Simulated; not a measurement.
# La2Si4Al2, r2SCAN: a self-consistent calculation at fixed positions

Program: an electronic-structure code (development build), plane waves with its own PAW datasets. The cell is strained, with displaced atoms. It was generated, and needn't be a real material.

## Input

Lengths are in Å, energies in eV and positions fractional. Keys for the starting density, mixing and convergence are left out.

```yaml
crystal:
  lattice:
    - [2.139046, 3.723749, 0.017692]
    - [-2.086402, 3.693355, 0.005575]
    - [0.033027, 0.036614, 11.566016]
  atoms:
    - { symbol: La, position: [0.00862, 0.995837, 0.170814] }
    - { symbol: La, position: [0.074142, 0.919744, 0.816722] }
    - { symbol: Si, position: [0.326968, 0.340871, 0.973399] }
    - { symbol: Si, position: [0.703919, 0.592655, 0.033331] }
    - { symbol: Si, position: [0.310618, 0.324062, 0.359132] }
    - { symbol: Si, position: [0.702357, 0.619875, 0.642809] }
    - { symbol: Al, position: [0.363888, 0.333004, 0.570378] }
    - { symbol: Al, position: [0.674973, 0.598625, 0.416245] }
kpoints:
  mp_grid: { grid: [5, 5, 2], shift: [0.0, 0.0, 0.0] }
magnetization:
  spin_polarized: false
scf:
  occupations: { method: fermi_dirac }
  lower_state_search: "off"
hamiltonian:
  pseudopotentials: { kind: paw }
  xc: r2scan
basis:
  ecutwfc: 500
```

## Result

- Free energy: -16169.6923 eV per cell, -2021.2115 eV per atom (its zero depends on the PAW datasets)
- Energy extrapolated to zero smearing: -16169.6437 eV per cell
- Valence electrons: 44
- k-points at the start of the run: 26
- Spin: not polarised

Electrons near each atom are the smooth valence density's integral over a sphere (radii in Å: La 1.40, Si 1.40, Al 1.40). The spheres may overlap, only waves up to 11 Å⁻¹ are summed, and the values aren't ionic charges.

| Atom | Electrons |
|---|---|
| La 1 | 8.27 |
| La 2 | 8.23 |
| Si 3 | 3.43 |
| Si 4 | 3.48 |
| Si 5 | 3.46 |
| Si 6 | 3.39 |
| Al 7 | 2.10 |
| Al 8 | 2.10 |

Long-wave Fourier components of the smooth valence density, as the integral over the cell of the density times exp(-iG·r), in electrons:

| h k l | d, Å | Re | Im |
|---|---|---|---|
| 0 0 1 | 11.566 | 6.81 | 0.03 |
| 0 0 2 | 5.783 | -3.43 | -0.82 |
| 0 0 3 | 3.855 | -4.79 | -1.64 |
| 1 1 0 | 3.708 | 7.03 | -0.43 |
| 1 0 0 | 3.694 | 6.63 | -2.46 |
| 0 1 0 | 3.649 | 4.19 | 1.54 |
| 1 1 1 | 3.538 | 5.29 | 0.38 |
| 1 0 1 | 3.527 | 5.35 | -1.36 |
| 1 1 -1 | 3.525 | 4.33 | -0.34 |
| 1 0 -1 | 3.511 | 3.95 | -0.73 |
| 0 1 -1 | 3.482 | 7.28 | 1.50 |
| 0 1 1 | 3.478 | 1.03 | 0.58 |
| 1 1 2 | 3.130 | -8.12 | -0.66 |
| 1 0 2 | 3.124 | -2.09 | 0.54 |

This state isn't known to be the ground state.
